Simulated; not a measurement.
# Tl3Y3Mg3, PBE: a self-consistent calculation at fixed positions

Program: an electronic-structure code (development build), plane waves with its own PAW datasets. The cell is a slab in vacuum. It was generated, and needn't be a real material.

## Input

Lengths are in Å, energies in eV and positions fractional. Keys for the starting density, mixing and convergence are left out.

```yaml
crystal:
  lattice:
    - [12.341712, 0.0, 0.0]
    - [0.125121, 4.47339, 0.0]
    - [0.0, 0.0, 19.88509587]
  atoms:
    - { symbol: Tl, position: [0.401332, 0.537289, 0.42745582] }
    - { symbol: Tl, position: [0.738605, 0.478338, 0.42876654] }
    - { symbol: "Y", position: [0.57607, 0.023406, 0.46343424] }
    - { symbol: "Y", position: [0.285622, 0.008707, 0.49720342] }
    - { symbol: "Y", position: [0.834199, 0.965902, 0.50173517] }
    - { symbol: Tl, position: [0.069922, 0.034019, 0.440396] }
    - { symbol: Mg, position: [0.073229, 0.476756, 0.52689916] }
    - { symbol: Mg, position: [0.430514, 0.498986, 0.56212209] }
    - { symbol: Mg, position: [0.674675, 0.509219, 0.57254418] }
kpoints:
  mp_grid: { grid: [2, 4, 1], shift: [0.0, 0.0, 0.0] }
magnetization:
  spin_polarized: false
scf:
  occupations: { method: fermi_dirac }
  lower_state_search: "off"
hamiltonian:
  pseudopotentials: { kind: paw }
  xc: pbe
efield:
  axis: 3
  dipole_correction: true
  amplitude: 0.045
basis:
  ecutwfc: 420
```

## Result

- Free energy: -51644.7220 eV per cell, -5738.3024 eV per atom (its zero depends on the PAW datasets)
- Energy extrapolated to zero smearing: -51644.5527 eV per cell
- Valence electrons: 102
- k-points at the start of the run: 6
- Spin: not polarised

Electrons near each atom are the smooth valence density's integral over a sphere (radii in Å: Tl 1.40, Y 1.40, Mg 1.40). The spheres may overlap, only waves up to 11 Å⁻¹ are summed, and the values aren't ionic charges.

| Atom | Electrons |
|---|---|
| Tl 1 | 11.42 |
| Tl 2 | 11.45 |
| Y 3 | 8.87 |
| Y 4 | 8.90 |
| Y 5 | 8.88 |
| Tl 6 | 11.38 |
| Mg 7 | 8.86 |
| Mg 8 | 8.92 |
| Mg 9 | 8.84 |

Long-wave Fourier components of the smooth valence density, as the integral over the cell of the density times exp(-iG·r), in electrons:

| h k l | d, Å | Re | Im |
|---|---|---|---|
| 0 0 1 | 19.885 | -94.6 | -8.67 |
| 1 0 0 | 12.337 | -10.6 | 3.72 |
| 1 0 1 | 10.483 | 8.40 | -3.86 |
| 1 0 -1 | 10.483 | 9.30 | -1.96 |
| 0 0 2 | 9.943 | 74.8 | 14.7 |
| 1 0 2 | 7.741 | -3.69 | 2.43 |
| 1 0 -2 | 7.741 | -4.92 | -0.87 |
| 0 0 3 | 6.628 | -48.3 | -16.5 |
| 2 0 0 | 6.168 | -1.61 | -2.86 |
| 2 0 1 | 5.891 | 2.42 | 3.07 |
| 2 0 -1 | 5.891 | 0.40 | 2.30 |
| 1 0 3 | 5.839 | -1.96 | 0.08 |
| 1 0 -3 | 5.839 | -1.33 | 3.81 |
| 2 0 2 | 5.242 | -2.39 | -2.84 |

This state isn't known to be the ground state.
